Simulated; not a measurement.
# Li4Pb2Si2S8, PBE: a self-consistent calculation at fixed positions

Program: an electronic-structure code (development build), plane waves with its own PAW datasets. The cell is a slab in vacuum. It was generated, and needn't be a real material.

## Input

Lengths are in Å, energies in eV and positions fractional. Keys for the starting density, mixing and convergence are left out.

```yaml
crystal:
  lattice:
    - [10.160158, 0.0, 0.0]
    - [-0.904803, 5.965648, 0.0]
    - [0.0, 0.0, 23.33196094]
  atoms:
    - { symbol: Li, position: [0.948793, 0.630035, 0.43281505] }
    - { symbol: Li, position: [0.382692, 0.299509, 0.54098033] }
    - { symbol: Li, position: [0.682094, 0.960695, 0.49340412] }
    - { symbol: Li, position: [0.148961, 0.725606, 0.60117119] }
    - { symbol: Pb, position: [0.547032, 0.465001, 0.39882881] }
    - { symbol: Pb, position: [0.02682, 0.197495, 0.51726299] }
    - { symbol: Si, position: [0.295104, 0.76522, 0.45969234] }
    - { symbol: Si, position: [0.773709, 0.517187, 0.57495126] }
    - { symbol: S, position: [0.829572, 0.284076, 0.42771613] }
    - { symbol: S, position: [0.28432, 0.96088, 0.54326176] }
    - { symbol: S, position: [0.28535, 0.441971, 0.47405667] }
    - { symbol: S, position: [0.748549, 0.151951, 0.5779997] }
    - { symbol: S, position: [0.12786, 0.895005, 0.41115982] }
    - { symbol: S, position: [0.599255, 0.608249, 0.52022873] }
    - { symbol: S, position: [0.483375, 0.928509, 0.42190228] }
    - { symbol: S, position: [0.963217, 0.660266, 0.54502368] }
kpoints:
  mp_grid: { grid: [2, 3, 1], shift: [0.0, 0.5, 0.0] }
magnetization:
  spin_polarized: false
scf:
  occupations: { method: fermi_dirac }
hamiltonian:
  pseudopotentials: { kind: paw }
  xc: pbe
basis:
  ecutwfc: 420
```

## Result

- Free energy: -33127.9380 eV per cell, -2070.4961 eV per atom (its zero depends on the PAW datasets)
- Energy extrapolated to zero smearing: -33127.8758 eV per cell
- Valence electrons: 96
- k-points at the start of the run: 4
- Spin: not polarised

Electrons near each atom are the smooth valence density's integral over a sphere (radii in Å: Li 1.40, Pb 1.40, Si 1.40, S 1.32). The spheres may overlap, only waves up to 11 Å⁻¹ are summed, and the values aren't ionic charges.

| Atom | Electrons |
|---|---|
| Li 1 | 2.89 |
| Li 2 | 3.17 |
| Li 3 | 2.87 |
| Li 4 | 2.75 |
| Pb 5 | 11.73 |
| Pb 6 | 11.79 |
| Si 7 | 3.93 |
| Si 8 | 3.47 |
| S 9 | 5.14 |
| S 10 | 5.41 |
| S 11 | 5.57 |
| S 12 | 5.28 |
| S 13 | 5.24 |
| S 14 | 5.26 |
| S 15 | 5.30 |
| S 16 | 5.41 |

Long-wave Fourier components of the smooth valence density, as its integral over the cell times exp(-iG·r), in electrons:

| h k l | d, Å | Re | Im |
|---|---|---|---|
| 0 0 1 | 23.332 | -87.0 | -7.58 |
| 0 0 2 | 11.666 | 63.4 | 11.1 |
| 1 0 0 | 10.045 | 0.48 | 0.67 |
| 1 0 1 | 9.226 | -2.93 | 8.69 |
| 1 0 -1 | 9.226 | -0.96 | -8.19 |
| 0 0 3 | 7.777 | -33.7 | -8.50 |
| 1 0 2 | 7.612 | 7.25 | -16.2 |
| 1 0 -2 | 7.612 | 3.77 | 11.1 |
| 1 0 3 | 6.150 | -11.4 | 19.1 |
| 1 0 -3 | 6.150 | -7.01 | -8.76 |
| 0 1 0 | 5.966 | -6.00 | -5.00 |
| 0 0 4 | 5.833 | 7.60 | 0.97 |
| 0 1 1 | 5.780 | 5.10 | 9.36 |
| 0 1 -1 | 5.780 | 4.33 | 0.64 |

This state isn't known to be the ground state.
